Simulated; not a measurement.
# HgSbF6, a composed functional: a self-consistent calculation at fixed positions

Program: an electronic-structure code (development build), plane waves with its own PAW datasets. The cell is a known structure type with other elements put in, at an estimated volume, with no exact symmetry. It was generated, and needn't be a real material.

## Input

Lengths are in Å, energies in eV and positions fractional. Keys for the starting density, mixing and convergence are left out.

```yaml
crystal:
  lattice:
    - [0.03360523, 5.93001227, 0.08488952]
    - [6.02244494, 0.03360523, -0.0142553]
    - [3.0389001, 2.91704778, -4.60705699]
  atoms:
    - { symbol: Hg, position: [0.99631, 0.000824, 0.002351] }
    - { symbol: Sb, position: [0.497772, 0.492546, 0.00633] }
    - { symbol: F, position: [0.238251, 0.249737, 0.000435] }
    - { symbol: F, position: [0.247685, 0.751537, 0.999726] }
    - { symbol: F, position: [0.765209, 0.766286, 0.998604] }
    - { symbol: F, position: [0.759865, 0.249019, 0.993265] }
    - { symbol: F, position: [0.217566, 0.217783, 0.566618] }
    - { symbol: F, position: [0.794396, 0.78453, 0.431615] }
kpoints:
  mp_grid: { grid: [4, 4, 4], shift: [0.0, 0.0, 0.0] }
magnetization:
  spin_polarized: false
scf:
  occupations: { method: fermi_dirac }
  lower_state_search: "off"
hamiltonian:
  pseudopotentials: { kind: paw }
  xc: { exchange: slater, correlation: pbe }
basis:
  ecutwfc: 420
```

## Result

- Free energy: -24407.0896 eV per cell, -3050.8862 eV per atom (its zero depends on the PAW datasets)
- Energy extrapolated to zero smearing: -24407.0538 eV per cell
- Valence electrons: 77
- k-points at the start of the run: 36
- Spin: not polarised

Electrons near each atom are the smooth valence density's integral over a sphere (radii in Å: Hg 1.40, Sb 1.40, F 0.96). The spheres may overlap, only waves up to 11 Å⁻¹ are summed, and the values aren't ionic charges.

| Atom | Electrons |
|---|---|
| Hg 1 | 19.05 |
| Sb 2 | 12.71 |
| F 3 | 6.65 |
| F 4 | 6.65 |
| F 5 | 6.66 |
| F 6 | 6.67 |
| F 7 | 6.61 |
| F 8 | 6.62 |

Long-wave Fourier components of the smooth valence density, as its integral over the cell times exp(-iG·r), in electrons:

| h k l | d, Å | Re | Im |
|---|---|---|---|
| 0 1 1 | 5.063 | 8.48 | -0.41 |
| 1 0 0 | 5.061 | 9.45 | 0.08 |
| 0 1 0 | 5.041 | 8.23 | -0.65 |
| 1 0 1 | 4.933 | 8.31 | 0.35 |
| 0 0 1 | 4.641 | 40.8 | -0.42 |
| 1 1 1 | 4.249 | 38.6 | 0.45 |
| 1 -1 0 | 4.201 | 38.3 | 0.46 |
| 1 1 0 | 3.160 | 11.9 | 1.63 |
| 1 -1 -1 | 3.151 | 11.8 | 1.88 |
| 1 1 2 | 3.108 | 11.5 | 0.83 |
| 1 -1 1 | 3.079 | 11.2 | 0.23 |
| 0 2 1 | 3.011 | 10.3 | 0.91 |
| 2 0 1 | 2.964 | 10.1 | 0.00 |
| 1 0 -1 | 2.775 | -1.56 | 0.24 |

This state isn't known to be the ground state.
